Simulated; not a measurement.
# S14C, r2SCAN: a self-consistent calculation at fixed positions

Program: an electronic-structure code (development build), plane waves with its own PAW datasets. The cell is a slab in vacuum. It was generated, and needn't be a real material.

## Input

Lengths are in Å, energies in eV and positions fractional. Keys for the starting density, mixing and convergence are left out.

```yaml
crystal:
  lattice:
    - [7.421737, 0.0, 0.0]
    - [-0.327963, 7.60274, 0.0]
    - [0.0, 0.0, 15.738423]
  atoms:
    - { symbol: S, position: [0.024003, 0.297776, 0.066232] }
    - { symbol: S, position: [0.661048, 0.958308, 0.33886] }
    - { symbol: S, position: [0.289494, 0.665658, 0.199549] }
    - { symbol: S, position: [0.976865, 0.665824, 0.342189] }
    - { symbol: S, position: [0.286691, 0.999081, 0.063388] }
    - { symbol: S, position: [0.66801, 0.283716, 0.204156] }
    - { symbol: S, position: [0.222046, 0.203986, 0.128442] }
    - { symbol: S, position: [0.811282, 0.181666, 0.304873] }
    - { symbol: S, position: [0.195672, 0.817645, 0.303178] }
    - { symbol: S, position: [0.735383, 0.755721, 0.265516] }
    - { symbol: S, position: [0.7591, 0.146698, 0.092455] }
    - { symbol: S, position: [0.136209, 0.756354, 0.097501] }
    - { symbol: C, position: [0.452822, 0.43057, 0.435683] }
    - { symbol: S, position: [0.322095, 0.304102, 0.372558] }
    - { symbol: S, position: [0.619304, 0.629594, 0.028139] }
kpoints:
  mp_grid: { grid: [3, 3, 1], shift: [0.0, 0.0, 0.0] }
magnetization:
  spin_polarized: false
scf:
  occupations: { method: fermi_dirac }
  lower_state_search: "off"
hamiltonian:
  pseudopotentials: { kind: paw }
  xc: r2scan
basis:
  ecutwfc: 500
```

## Result

- Free energy: -12924.4923 eV per cell, -861.6328 eV per atom (its zero depends on the PAW datasets)
- Energy extrapolated to zero smearing: -12924.2920 eV per cell
- Valence electrons: 88
- k-points at the start of the run: 5
- Spin: not polarised

Electrons near each atom are the smooth valence density's integral over a sphere (radii in Å: S 1.32, C 1.06). The spheres may overlap, only waves up to 11 Å⁻¹ are summed, and the values aren't ionic charges.

| Atom | Electrons |
|---|---|
| S 1 | 5.50 |
| S 2 | 5.54 |
| S 3 | 5.36 |
| S 4 | 5.32 |
| S 5 | 5.54 |
| S 6 | 5.36 |
| S 7 | 5.81 |
| S 8 | 5.48 |
| S 9 | 5.42 |
| S 10 | 5.33 |
| S 11 | 5.18 |
| S 12 | 5.30 |
| C 13 | 3.41 |
| S 14 | 5.43 |
| S 15 | 4.77 |

Long-wave Fourier components of the smooth valence density, as its integral over the cell times exp(-iG·r), in electrons:

| h k l | d, Å | Re | Im |
|---|---|---|---|
| 0 0 1 | 15.738 | 15.2 | -59.5 |
| 0 0 2 | 7.869 | -8.13 | -5.48 |
| 0 1 0 | 7.603 | 2.95 | -0.90 |
| 1 0 0 | 7.415 | 0.66 | -1.94 |
| 0 1 1 | 6.846 | 5.17 | -5.98 |
| 0 1 -1 | 6.846 | 2.83 | 1.60 |
| 1 0 1 | 6.708 | 4.96 | -5.42 |
| 1 0 -1 | 6.708 | 3.95 | -1.48 |
| 0 1 2 | 5.468 | -8.92 | -9.08 |
| 0 1 -2 | 5.468 | 2.54 | -3.58 |
| 1 -1 0 | 5.426 | -3.07 | -0.23 |
| 1 0 2 | 5.397 | -8.84 | -10.1 |
| 1 0 -2 | 5.397 | 4.60 | -2.56 |
| 0 0 3 | 5.246 | 14.4 | -15.1 |

This state isn't known to be the ground state.
